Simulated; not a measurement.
# O6Tb6Te, PBE: a self-consistent calculation at fixed positions

Program: an electronic-structure code (development build), plane waves with its own PAW datasets. The cell is disordered. It was generated, and needn't be a real material.

## Input

Lengths are in Å, energies in eV and positions fractional. Keys for the starting density, mixing and convergence are left out.

```yaml
crystal:
  lattice:
    - [5.980167, -0.996515, -0.037579]
    - [0.201329, 6.170572, 0.493579]
    - [0.182675, -0.89801, 5.693768]
  atoms:
    - { symbol: O, position: [0.575324, 0.945505, 0.686619] }
    - { symbol: O, position: [0.818118, 0.844231, 0.306014] }
    - { symbol: O, position: [0.775142, 0.718134, 0.043582] }
    - { symbol: O, position: [0.888795, 0.248081, 0.17021] }
    - { symbol: O, position: [0.695124, 0.722187, 0.670319] }
    - { symbol: O, position: [0.344792, 0.814942, 0.824696] }
    - { symbol: Tb, position: [0.142497, 0.099988, 0.384281] }
    - { symbol: Tb, position: [0.025444, 0.998317, 0.877091] }
    - { symbol: Tb, position: [0.562179, 0.014334, 0.106331] }
    - { symbol: Tb, position: [0.097354, 0.533555, 0.987384] }
    - { symbol: Tb, position: [0.713197, 0.298089, 0.557986] }
    - { symbol: Tb, position: [0.280964, 0.596147, 0.481304] }
    - { symbol: Te, position: [0.539672, 0.451248, 0.988239] }
kpoints:
  mp_grid: { grid: [3, 3, 3], shift: [0.5, 0.5, 0.5] }
magnetization:
  spin_polarized: false
scf:
  occupations: { method: fermi_dirac }
  lower_state_search: "off"
hamiltonian:
  pseudopotentials: { kind: paw }
  xc: pbe
basis:
  ecutwfc: 420
```

## Result

- Free energy: -70013.6971 eV per cell, -5385.6690 eV per atom (its zero depends on the PAW datasets)
- Energy extrapolated to zero smearing: -70011.6399 eV per cell
- Valence electrons: 166
- k-points at the start of the run: 14
- Spin: not polarised

Electrons near each atom are the smooth valence density's integral over a sphere (radii in Å: O 0.95, Tb 1.40, Te 1.40). The spheres may overlap, only waves up to 11 Å⁻¹ are summed, and the values aren't ionic charges.

| Atom | Electrons |
|---|---|
| O 1 | 5.53 |
| O 2 | 5.51 |
| O 3 | 5.68 |
| O 4 | 5.68 |
| O 5 | 5.48 |
| O 6 | 5.66 |
| Tb 7 | 17.16 |
| Tb 8 | 17.10 |
| Tb 9 | 17.17 |
| Tb 10 | 17.15 |
| Tb 11 | 17.03 |
| Tb 12 | 17.00 |
| Te 13 | 14.40 |

Long-wave Fourier components of the smooth valence density, as its integral over the cell times exp(-iG·r), in electrons:

| h k l | d, Å | Re | Im |
|---|---|---|---|
| 0 1 0 | 6.124 | 7.06 | -1.19 |
| 1 0 0 | 6.004 | 2.00 | 1.94 |
| 0 0 1 | 5.746 | 14.5 | 0.00 |
| 1 -1 0 | 4.594 | -3.93 | 12.2 |
| 0 1 -1 | 4.343 | 11.0 | 15.5 |
| 1 0 1 | 4.239 | -0.32 | 3.67 |
| 1 0 -1 | 4.068 | 4.74 | 8.63 |
| 0 1 1 | 4.052 | -9.11 | 3.59 |
| 1 1 0 | 4.035 | 17.3 | 4.34 |
| 1 -1 1 | 3.744 | 5.15 | -5.20 |
| 1 -1 -1 | 3.450 | -3.69 | -2.19 |
| 1 1 -1 | 3.331 | -19.1 | -3.58 |
| 1 1 1 | 3.275 | -13.6 | 24.0 |
| 0 2 0 | 3.062 | 25.9 | -10.0 |

This state isn't known to be the ground state.
